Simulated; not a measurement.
# Bi2, RPBE: a self-consistent calculation at fixed positions

Program: an electronic-structure code (development build), plane waves with its own PAW datasets. The cell matches entry 5000215 of the Crystallography Open Database, at 1.021 times its volume per atom.

## Input

Lengths are in Å, energies in eV and positions fractional. Keys for the starting density, mixing and convergence are left out.

```yaml
crystal:
  lattice:
    - [2.28353654, 1.31839869, 3.96585089]
    - [-2.28353654, 1.31839869, 3.96585089]
    - [0.0, -2.63679738, 3.96585089]
  atoms:
    - { symbol: Bi, position: [0.234, 0.234, 0.234] }
    - { symbol: Bi, position: [0.766, 0.766, 0.766] }
kpoints:
  mp_grid: { grid: [5, 5, 5], shift: [0.5, 0.5, 0.5] }
magnetization:
  spin_polarized: false
scf:
  occupations: { method: fermi_dirac }
  lower_state_search: "off"
hamiltonian:
  pseudopotentials: { kind: paw }
  xc: rpbe
basis:
  ecutwfc: 420
```

## Result

- Free energy: -24824.2624 eV per cell, -12412.1312 eV per atom (its zero depends on the PAW datasets)
- Energy extrapolated to zero smearing: -24824.2594 eV per cell
- Valence electrons: 30
- k-points at the start of the run: 19
- Spin: not polarised

Electrons near each atom are the smooth valence density's integral over a sphere (radii in Å: Bi 1.40). The spheres may overlap, only waves up to 11 Å⁻¹ are summed, and the values aren't ionic charges.

| Atom | Electrons |
|---|---|
| Bi 1 | 12.80 |
| Bi 2 | 12.80 |

Long-wave Fourier components of the smooth valence density, as its integral over the cell times exp(-iG·r), in electrons:

| h k l | d, Å | Re | Im |
|---|---|---|---|
| 1 1 1 | 3.966 | -6.02 | 0.00 |
| 0 0 1 | 3.753 | 1.95 | 0.00 |
| 0 1 0 | 3.753 | 1.95 | 0.00 |
| 1 0 0 | 3.753 | 1.95 | 0.00 |
| 1 1 0 | 3.294 | -16.9 | 0.00 |
| 0 1 1 | 3.294 | -16.9 | 0.00 |
| 1 0 1 | 3.294 | -16.9 | 0.00 |
| 1 1 2 | 2.377 | 10.8 | 0.00 |
| 1 2 1 | 2.377 | 10.8 | 0.00 |
| 2 1 1 | 2.377 | 10.8 | 0.00 |
| 0 1 -1 | 2.284 | 11.0 | 0.00 |
| 1 0 -1 | 2.284 | 11.0 | 0.00 |
| 1 -1 0 | 2.284 | 11.0 | 0.00 |
| 1 2 2 | 2.039 | 4.35 | 0.00 |

This state isn't known to be the ground state.
